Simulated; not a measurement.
# Ho4F12, r2SCAN: a self-consistent calculation at fixed positions

Program: an electronic-structure code (development build), plane waves with its own PAW datasets. The cell is strained, with displaced atoms. It was generated, and needn't be a real material.

## Input

Lengths are in Å, energies in eV and positions fractional. Keys for the starting density, mixing and convergence are left out.

```yaml
crystal:
  lattice:
    - [6.349055, 0.027463, 0.056075]
    - [0.029483, 6.648852, 0.129676]
    - [0.038344, 0.082597, 4.24437]
  atoms:
    - { symbol: Ho, position: [0.351052, 0.24736, 0.06425] }
    - { symbol: Ho, position: [0.127363, 0.735477, 0.572621] }
    - { symbol: Ho, position: [0.861928, 0.255767, 0.416776] }
    - { symbol: Ho, position: [0.621724, 0.762982, 0.943243] }
    - { symbol: F, position: [0.531794, 0.265021, 0.586397] }
    - { symbol: F, position: [0.966359, 0.736497, 0.105681] }
    - { symbol: F, position: [0.008727, 0.253221, 0.921288] }
    - { symbol: F, position: [0.461929, 0.737594, 0.427135] }
    - { symbol: F, position: [0.168952, 0.105043, 0.342516] }
    - { symbol: F, position: [0.338597, 0.946418, 0.886826] }
    - { symbol: F, position: [0.669818, 0.447963, 0.127353] }
    - { symbol: F, position: [0.846536, 0.561495, 0.651533] }
    - { symbol: F, position: [0.839136, 0.915355, 0.617422] }
    - { symbol: F, position: [0.662803, 0.061116, 0.113821] }
    - { symbol: F, position: [0.338758, 0.572222, 0.875422] }
    - { symbol: F, position: [0.165188, 0.419032, 0.383268] }
kpoints:
  mp_grid: { grid: [3, 3, 4], shift: [0.5, 0.5, 0.5] }
magnetization:
  spin_polarized: false
scf:
  occupations: { method: fermi_dirac }
  lower_state_search: standard
hamiltonian:
  pseudopotentials: { kind: paw }
  xc: r2scan
basis:
  ecutwfc: 500
```

## Result

- Free energy: -55058.2994 eV per cell, -3441.1437 eV per atom (its zero depends on the PAW datasets)
- Energy extrapolated to zero smearing: -55057.5654 eV per cell
- Valence electrons: 168
- k-points at the start of the run: 18
- Spin: not polarised

Electrons near each atom are the smooth valence density's integral over a sphere (radii in Å: Ho 1.40, F 0.96). The spheres may overlap, only waves up to 11 Å⁻¹ are summed, and the values aren't ionic charges.

| Atom | Electrons |
|---|---|
| Ho 1 | 19.26 |
| Ho 2 | 18.96 |
| Ho 3 | 18.96 |
| Ho 4 | 18.98 |
| F 5 | 6.78 |
| F 6 | 6.78 |
| F 7 | 6.79 |
| F 8 | 6.79 |
| F 9 | 6.91 |
| F 10 | 6.82 |
| F 11 | 6.82 |
| F 12 | 6.82 |
| F 13 | 6.82 |
| F 14 | 6.82 |
| F 15 | 6.84 |
| F 16 | 6.84 |

Long-wave Fourier components of the smooth valence density, as its integral over the cell times exp(-iG·r), in electrons:

| h k l | d, Å | Re | Im |
|---|---|---|---|
| 0 1 0 | 6.645 | -3.30 | -1.11 |
| 1 0 0 | 6.348 | 0.91 | -0.62 |
| 1 1 0 | 4.609 | -5.34 | -1.20 |
| 1 -1 0 | 4.571 | -1.27 | 3.08 |
| 0 0 1 | 4.242 | 2.92 | -2.28 |
| 0 1 1 | 3.640 | -23.0 | -1.09 |
| 1 0 1 | 3.556 | -32.3 | -2.01 |
| 0 1 -1 | 3.514 | 32.2 | 0.89 |
| 1 0 -1 | 3.498 | -33.1 | 0.96 |
| 0 2 0 | 3.322 | -51.4 | -1.37 |
| 1 1 1 | 3.185 | -34.3 | -4.09 |
| 2 0 0 | 3.174 | -5.83 | 2.34 |
| 1 -1 -1 | 3.131 | 26.5 | 4.30 |
| 1 -1 1 | 3.088 | 29.3 | -1.57 |

This state isn't known to be the ground state.
